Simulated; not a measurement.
# ZrRb2Cl6, PBE: a self-consistent calculation at fixed positions

Program: an electronic-structure code (development build), plane waves with its own PAW datasets. The cell is a slab in vacuum. It was generated, and needn't be a real material.

## Input

Lengths are in Å, energies in eV and positions fractional. Keys for the starting density, mixing and convergence are left out.

```yaml
crystal:
  lattice:
    - [7.108696, 0.0, 0.0]
    - [-0.303654, -7.283627, 0.0]
    - [0.0, 0.0, 16.680141]
  atoms:
    - { symbol: Zr, position: [0.35695, 0.621103, 0.240748] }
    - { symbol: Rb, position: [0.382144, 0.136377, 0.0907] }
    - { symbol: Rb, position: [0.856355, 0.614311, 0.073829] }
    - { symbol: Cl, position: [0.602233, 0.394108, 0.227543] }
    - { symbol: Cl, position: [0.87389, 0.113783, 0.073519] }
    - { symbol: Cl, position: [0.144298, 0.863873, 0.233249] }
    - { symbol: Cl, position: [0.387957, 0.623016, 0.090327] }
    - { symbol: Cl, position: [0.6042, 0.865507, 0.237329] }
    - { symbol: Cl, position: [0.101295, 0.410439, 0.236554] }
kpoints:
  mp_grid: { grid: [3, 3, 1], shift: [0.5, 0.5, 0.0] }
magnetization:
  spin_polarized: false
scf:
  occupations: { method: fermi_dirac }
  lower_state_search: "off"
hamiltonian:
  pseudopotentials: { kind: paw }
  xc: pbe
basis:
  ecutwfc: 420
```

## Result

- Free energy: -17210.8553 eV per cell, -1912.3173 eV per atom (its zero depends on the PAW datasets)
- Energy extrapolated to zero smearing: -17210.8553 eV per cell
- Valence electrons: 72
- k-points at the start of the run: 5
- Spin: not polarised

Electrons near each atom are the smooth valence density's integral over a sphere (radii in Å: Zr 1.40, Rb 1.40, Cl 1.28). The spheres may overlap, only waves up to 11 Å⁻¹ are summed, and the values aren't ionic charges.

| Atom | Electrons |
|---|---|
| Zr 1 | 10.04 |
| Rb 2 | 7.43 |
| Rb 3 | 7.42 |
| Cl 4 | 6.23 |
| Cl 5 | 6.16 |
| Cl 6 | 6.25 |
| Cl 7 | 6.23 |
| Cl 8 | 6.22 |
| Cl 9 | 6.26 |

Long-wave Fourier components of the smooth valence density, as its integral over the cell times exp(-iG·r), in electrons:

| h k l | d, Å | Re | Im |
|---|---|---|---|
| 0 0 1 | 16.680 | 30.5 | -54.3 |
| 0 0 2 | 8.340 | -21.2 | -31.2 |
| 0 1 0 | 7.284 | -9.42 | 8.49 |
| 1 0 0 | 7.103 | -8.39 | -7.40 |
| 0 1 1 | 6.675 | 7.46 | 9.04 |
| 0 1 -1 | 6.675 | -9.69 | -9.04 |
| 1 0 1 | 6.535 | -9.93 | 9.70 |
| 1 0 -1 | 6.535 | 7.73 | -7.38 |
| 0 0 3 | 5.560 | -8.13 | 6.06 |
| 0 1 2 | 5.486 | 8.46 | -6.68 |
| 0 1 -2 | 5.486 | 7.64 | -10.4 |
| 1 0 2 | 5.407 | 6.79 | 13.4 |
| 1 0 -2 | 5.407 | 8.59 | 7.20 |
| 1 -1 0 | 5.194 | -1.43 | 7.03 |

This state isn't known to be the ground state.
